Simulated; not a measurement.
# Nb3O3Ge, RPBE: a self-consistent calculation at fixed positions

Program: an electronic-structure code (development build), plane waves with its own PAW datasets. The cell is a crystal's, with a point defect. It was generated, and needn't be a real material.

## Input

Lengths are in Å, energies in eV and positions fractional. Keys for the starting density, mixing and convergence are left out.

```yaml
crystal:
  lattice:
    - [4.336615, -0.037629, 0.010657]
    - [-0.037629, 4.57579, -0.047191]
    - [0.010657, -0.047191, 4.617051]
  atoms:
    - { symbol: Nb, position: [0.495912, 0.509645, 0.991123] }
    - { symbol: Nb, position: [0.967954, 0.513741, 0.505329] }
    - { symbol: Nb, position: [0.498947, 0.014572, 0.519338] }
    - { symbol: O, position: [0.524062, 0.017563, 0.990972] }
    - { symbol: O, position: [0.985302, 0.497432, 0.000673] }
    - { symbol: O, position: [0.993682, 0.021384, 0.489285] }
    - { symbol: Ge, position: [0.004879, 0.008962, 0.927349] }
kpoints:
  mp_grid: { grid: [4, 4, 4], shift: [0.5, 0.5, 0.5] }
magnetization:
  spin_polarized: false
scf:
  occupations: { method: fermi_dirac }
  lower_state_search: "off"
hamiltonian:
  pseudopotentials: { kind: paw }
  xc: rpbe
basis:
  ecutwfc: 420
```

## Result

- Free energy: -19684.2147 eV per cell, -2812.0307 eV per atom (its zero depends on the PAW datasets)
- Energy extrapolated to zero smearing: -19684.1221 eV per cell
- Valence electrons: 71
- k-points at the start of the run: 32
- Spin: not polarised

Electrons near each atom are the smooth valence density's integral over a sphere (radii in Å: Nb 1.40, O 0.95, Ge 1.40). The spheres may overlap, only waves up to 11 Å⁻¹ are summed, and the values aren't ionic charges.

| Atom | Electrons |
|---|---|
| Nb 1 | 11.37 |
| Nb 2 | 11.26 |
| Nb 3 | 11.37 |
| O 4 | 5.71 |
| O 5 | 5.71 |
| O 6 | 5.75 |
| Ge 7 | 13.11 |

Long-wave Fourier components of the smooth valence density, as its integral over the cell times exp(-iG·r), in electrons:

| h k l | d, Å | Re | Im |
|---|---|---|---|
| 0 0 1 | 4.616 | 5.93 | 7.12 |
| 0 1 0 | 4.575 | 6.97 | -1.44 |
| 1 0 0 | 4.336 | 6.88 | 2.65 |
| 0 1 -1 | 3.283 | -2.96 | -4.61 |
| 0 1 1 | 3.217 | -2.37 | 4.56 |
| 1 -1 0 | 3.174 | -1.35 | -1.29 |
| 1 0 1 | 3.168 | -2.31 | 1.74 |
| 1 0 -1 | 3.153 | -2.47 | -3.63 |
| 1 1 0 | 3.121 | -1.32 | -1.08 |
| 1 -1 1 | 2.637 | 13.1 | 4.86 |
| 1 1 -1 | 2.598 | 12.8 | -2.54 |
| 1 -1 -1 | 2.594 | 12.6 | -0.85 |
| 1 1 1 | 2.573 | 13.0 | 3.03 |
| 0 0 2 | 2.308 | 29.7 | 6.24 |

This state isn't known to be the ground state.
